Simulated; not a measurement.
# Os4Mn4As4, a composed functional +U: a self-consistent calculation at fixed positions

Program: an electronic-structure code (development build), plane waves with its own PAW datasets. The cell is a known structure type with other elements put in, then strained and with its atoms displaced. It was generated, and needn't be a real material.

## Input

Lengths are in Å, energies in eV and positions fractional. Keys for the starting density, mixing and convergence are left out.

```yaml
crystal:
  lattice:
    - [6.025371, -0.051452, -0.005354]
    - [-0.030316, 3.483976, -0.084314]
    - [-0.006055, -0.161843, 6.835861]
  atoms:
    - { symbol: Os, position: [0.154114, 0.247278, 0.433958] }
    - { symbol: Os, position: [0.364282, 0.759761, 0.930315] }
    - { symbol: Os, position: [0.642267, 0.243696, 0.061252] }
    - { symbol: Os, position: [0.854435, 0.746437, 0.549011] }
    - { symbol: Mn, position: [0.018891, 0.24381, 0.845551] }
    - { symbol: Mn, position: [0.483297, 0.767297, 0.326979] }
    - { symbol: Mn, position: [0.534595, 0.263169, 0.675639] }
    - { symbol: Mn, position: [0.977965, 0.735201, 0.146389] }
    - { symbol: As, position: [0.764751, 0.272949, 0.367595] }
    - { symbol: As, position: [0.731912, 0.76635, 0.868471] }
    - { symbol: As, position: [0.27286, 0.238593, 0.119296] }
    - { symbol: As, position: [0.224821, 0.738567, 0.632571] }
kpoints:
  mp_grid: { grid: [3, 5, 3], shift: [0.5, 0.5, 0.5] }
magnetization:
  spin_polarized: false
scf:
  occupations: { method: fermi_dirac }
  lower_state_search: "off"
hamiltonian:
  pseudopotentials: { kind: paw }
  xc: { exchange: r2scan, correlation: pbesol }
  hubbard:
    projectors: all-electron-ortho-atomic
    sites:
      - { species: Mn, l: d, u_eff: 4.91 }
      - { species: Os, l: d, u_eff: 2.66 }
basis:
  ecutwfc: 500
```

## Result

- Free energy: -80714.3201 eV per cell, -6726.1933 eV per atom (its zero depends on the PAW datasets)
- Energy extrapolated to zero smearing: -80714.2618 eV per cell
- Valence electrons: 184
- k-points at the start of the run: 23
- Spin: not polarised

Electrons near each atom are the smooth valence density's integral over a sphere (radii in Å: Os 1.40, Mn 1.40, As 1.40). The spheres may overlap, only waves up to 11 Å⁻¹ are summed, and the values aren't ionic charges.

| Atom | Electrons |
|---|---|
| Os 1 | 15.91 |
| Os 2 | 16.24 |
| Os 3 | 16.22 |
| Os 4 | 16.07 |
| Mn 5 | 14.96 |
| Mn 6 | 14.89 |
| Mn 7 | 14.90 |
| Mn 8 | 14.90 |
| As 9 | 15.88 |
| As 10 | 15.83 |
| As 11 | 15.82 |
| As 12 | 15.73 |

Eigenvalues of the Hubbard occupation matrices (for one spin):

- Os 1 5d: 0.66 0.69 0.75 0.81 0.85
- Os 2 5d: 0.69 0.71 0.75 0.82 0.82
- Os 3 5d: 0.70 0.72 0.75 0.80 0.83
- Os 4 5d: 0.67 0.68 0.76 0.81 0.84
- Mn 5 3d: 0.11 0.17 0.87 0.90 0.95
- Mn 6 3d: 0.10 0.14 0.81 0.93 0.95
- Mn 7 3d: 0.10 0.15 0.80 0.92 0.96
- Mn 8 3d: 0.13 0.16 0.81 0.91 0.95

Long-wave Fourier components of the smooth valence density, as its integral over the cell times exp(-iG·r), in electrons:

| h k l | d, Å | Re | Im |
|---|---|---|---|
| 0 0 1 | 6.830 | 3.94 | 0.53 |
| 1 0 0 | 6.025 | -1.34 | 1.85 |
| 1 0 -1 | 4.524 | -6.82 | -0.82 |
| 1 0 1 | 4.513 | -6.20 | -0.42 |
| 0 1 0 | 3.481 | 0.20 | -0.03 |
| 0 0 2 | 3.415 | 7.51 | 2.30 |
| 0 1 -1 | 3.163 | 11.5 | -1.07 |
| 0 1 1 | 3.043 | -4.52 | -0.83 |
| 1 -1 0 | 3.037 | -1.79 | -2.19 |
| 2 0 0 | 3.012 | -7.95 | -2.11 |
| 1 1 0 | 2.991 | -2.07 | -0.51 |
| 1 0 -2 | 2.974 | 19.5 | 0.41 |
| 1 0 2 | 2.968 | -8.91 | -1.65 |
| 1 -1 1 | 2.817 | 1.40 | 2.04 |

This state isn't known to be the ground state.
